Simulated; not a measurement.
# Li2Be2Si2O6, a composed functional: a self-consistent calculation at fixed positions

Program: an electronic-structure code (development build), plane waves with its own PAW datasets. The cell is a known structure type with other elements put in, at an estimated volume. It was generated, and needn't be a real material.

## Input

Lengths are in Å, energies in eV and positions fractional. Keys for the starting density, mixing and convergence are left out.

```yaml
crystal:
  lattice:
    - [4.868977, 0.0, 0.0]
    - [2.389641, 4.314571, 0.0]
    - [1.915984, 1.570093, 5.687546]
  atoms:
    - { symbol: Li, position: [0.7419, 0.1288, 0.1632] }
    - { symbol: Li, position: [0.2581, 0.8712, 0.8368] }
    - { symbol: Be, position: [0.3572, 0.7275, 0.3424] }
    - { symbol: Be, position: [0.6428, 0.2725, 0.6576] }
    - { symbol: Si, position: [0.0705, 0.403, 0.2692] }
    - { symbol: Si, position: [0.9295, 0.597, 0.7308] }
    - { symbol: O, position: [0.1246, 0.688, 0.20826] }
    - { symbol: O, position: [0.8754, 0.312, 0.79174] }
    - { symbol: O, position: [0.3294, 0.0983, 0.2598] }
    - { symbol: O, position: [0.6706, 0.9017, 0.7402] }
    - { symbol: O, position: [0.2565, 0.5768, 0.66029] }
    - { symbol: O, position: [0.7435, 0.4232, 0.33971] }
kpoints:
  mp_grid: { grid: [4, 4, 3], shift: [0.5, 0.5, 0.5] }
magnetization:
  spin_polarized: false
scf:
  occupations: { method: fermi_dirac }
  lower_state_search: "off"
hamiltonian:
  pseudopotentials: { kind: paw }
  xc: { exchange: { pbe: 0.82, rpbe: 0.18 }, correlation: pbesol }
basis:
  ecutwfc: 420
```

## Result

- Free energy: -5294.4441 eV per cell, -441.2037 eV per atom (its zero depends on the PAW datasets)
- Energy extrapolated to zero smearing: -5294.4126 eV per cell
- Valence electrons: 54
- k-points at the start of the run: 24
- Spin: not polarised

Electrons near each atom are the smooth valence density's integral over a sphere (radii in Å: Li 1.40, Be 1.31, Si 1.40, O 0.95). The spheres may overlap, only waves up to 11 Å⁻¹ are summed, and the values aren't ionic charges.

| Atom | Electrons |
|---|---|
| Li 1 | 3.16 |
| Li 2 | 3.16 |
| Be 3 | 3.35 |
| Be 4 | 3.35 |
| Si 5 | 9.07 |
| Si 6 | 9.07 |
| O 7 | 6.01 |
| O 8 | 6.01 |
| O 9 | 6.04 |
| O 10 | 6.04 |
| O 11 | 6.01 |
| O 12 | 6.01 |

Long-wave Fourier components of the smooth valence density, as its integral over the cell times exp(-iG·r), in electrons:

| h k l | d, Å | Re | Im |
|---|---|---|---|
| 0 0 1 | 5.688 | -3.16 | 0.00 |
| 1 0 0 | 4.205 | 4.25 | 0.00 |
| 0 1 0 | 4.159 | -5.16 | 0.00 |
| 1 1 1 | 4.029 | -1.62 | 0.00 |
| 0 1 1 | 3.886 | 1.17 | 0.00 |
| 1 1 0 | 3.879 | 0.53 | 0.00 |
| 1 0 1 | 3.672 | -3.45 | 0.00 |
| 1 0 -1 | 3.151 | 7.46 | 0.00 |
| 0 1 -1 | 2.998 | 7.81 | 0.00 |
| 1 1 2 | 2.904 | 17.6 | 0.00 |
| 0 0 2 | 2.844 | -23.6 | 0.00 |
| 1 1 -1 | 2.740 | 0.78 | 0.00 |
| 0 1 2 | 2.707 | 4.41 | 0.00 |
| 1 0 2 | 2.551 | -7.42 | 0.00 |

This state isn't known to be the ground state.
